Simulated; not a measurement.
# Eu2AlH6, r2SCAN: a self-consistent calculation at fixed positions

Program: an electronic-structure code (development build), plane waves with its own PAW datasets. The cell is a known structure type with other elements put in, then strained and with its atoms displaced. It was generated, and needn't be a real material.

## Input

Lengths are in Å, energies in eV and positions fractional. Keys for the starting density, mixing and convergence are left out.

```yaml
crystal:
  lattice:
    - [5.574062, 0.00728, -0.005372]
    - [-2.780726, 4.826694, 0.024233]
    - [-0.004, 0.018528, 4.165383]
  atoms:
    - { symbol: Eu, position: [0.329707, 0.660995, 0.261248] }
    - { symbol: Eu, position: [0.672961, 0.336343, 0.736839] }
    - { symbol: Al, position: [0.001837, 0.009226, 0.001306] }
    - { symbol: H, position: [0.828601, 0.18027, 0.249813] }
    - { symbol: H, position: [0.815592, 0.643013, 0.249279] }
    - { symbol: H, position: [0.354924, 0.178261, 0.232559] }
    - { symbol: H, position: [0.18593, 0.83419, 0.756671] }
    - { symbol: H, position: [0.645613, 0.818779, 0.742898] }
    - { symbol: H, position: [0.177498, 0.354174, 0.757996] }
kpoints:
  mp_grid: { grid: [4, 4, 4], shift: [0.5, 0.5, 0.0] }
magnetization:
  spin_polarized: false
scf:
  occupations: { method: fermi_dirac, width: 0.0201 }
  lower_state_search: standard
hamiltonian:
  pseudopotentials: { kind: paw }
  xc: r2scan
basis:
  ecutwfc: 500
```

## Result

- Free energy: -18184.0133 eV per cell, -2020.4459 eV per atom (its zero depends on the PAW datasets)
- Energy extrapolated to zero smearing: -18184.0030 eV per cell
- Valence electrons: 43
- k-points at the start of the run: 32
- Spin: not polarised

Electrons near each atom are the smooth valence density's integral over a sphere (radii in Å: Eu 1.40, Al 1.40, H 0.66). The spheres may overlap, only waves up to 11 Å⁻¹ are summed, and the values aren't ionic charges.

| Atom | Electrons |
|---|---|
| Eu 1 | 14.74 |
| Eu 2 | 14.74 |
| Al 3 | 1.97 |
| H 4 | 0.63 |
| H 5 | 0.63 |
| H 6 | 0.64 |
| H 7 | 0.63 |
| H 8 | 0.63 |
| H 9 | 0.64 |

Long-wave Fourier components of the smooth valence density, as its integral over the cell times exp(-iG·r), in electrons:

| h k l | d, Å | Re | Im |
|---|---|---|---|
| 1 0 0 | 4.833 | -10.5 | 0.09 |
| 0 1 0 | 4.830 | -11.7 | -0.23 |
| 1 -1 0 | 4.822 | -11.1 | 0.30 |
| 0 0 1 | 4.165 | -0.51 | -0.02 |
| 0 1 1 | 3.168 | 17.0 | 0.18 |
| 1 -1 -1 | 3.162 | -14.6 | 0.32 |
| 1 0 1 | 3.160 | -14.9 | -0.18 |
| 1 0 -1 | 3.151 | 17.4 | -0.39 |
| 1 -1 1 | 3.143 | 17.2 | -0.28 |
| 0 1 -1 | 3.141 | -14.2 | -0.26 |
| 1 1 0 | 2.792 | 17.1 | -0.23 |
| 2 -1 0 | 2.787 | 17.1 | -0.32 |
| 1 -2 0 | 2.785 | 17.1 | -0.53 |
| 2 0 0 | 2.417 | -10.4 | 0.19 |

This state isn't known to be the ground state.
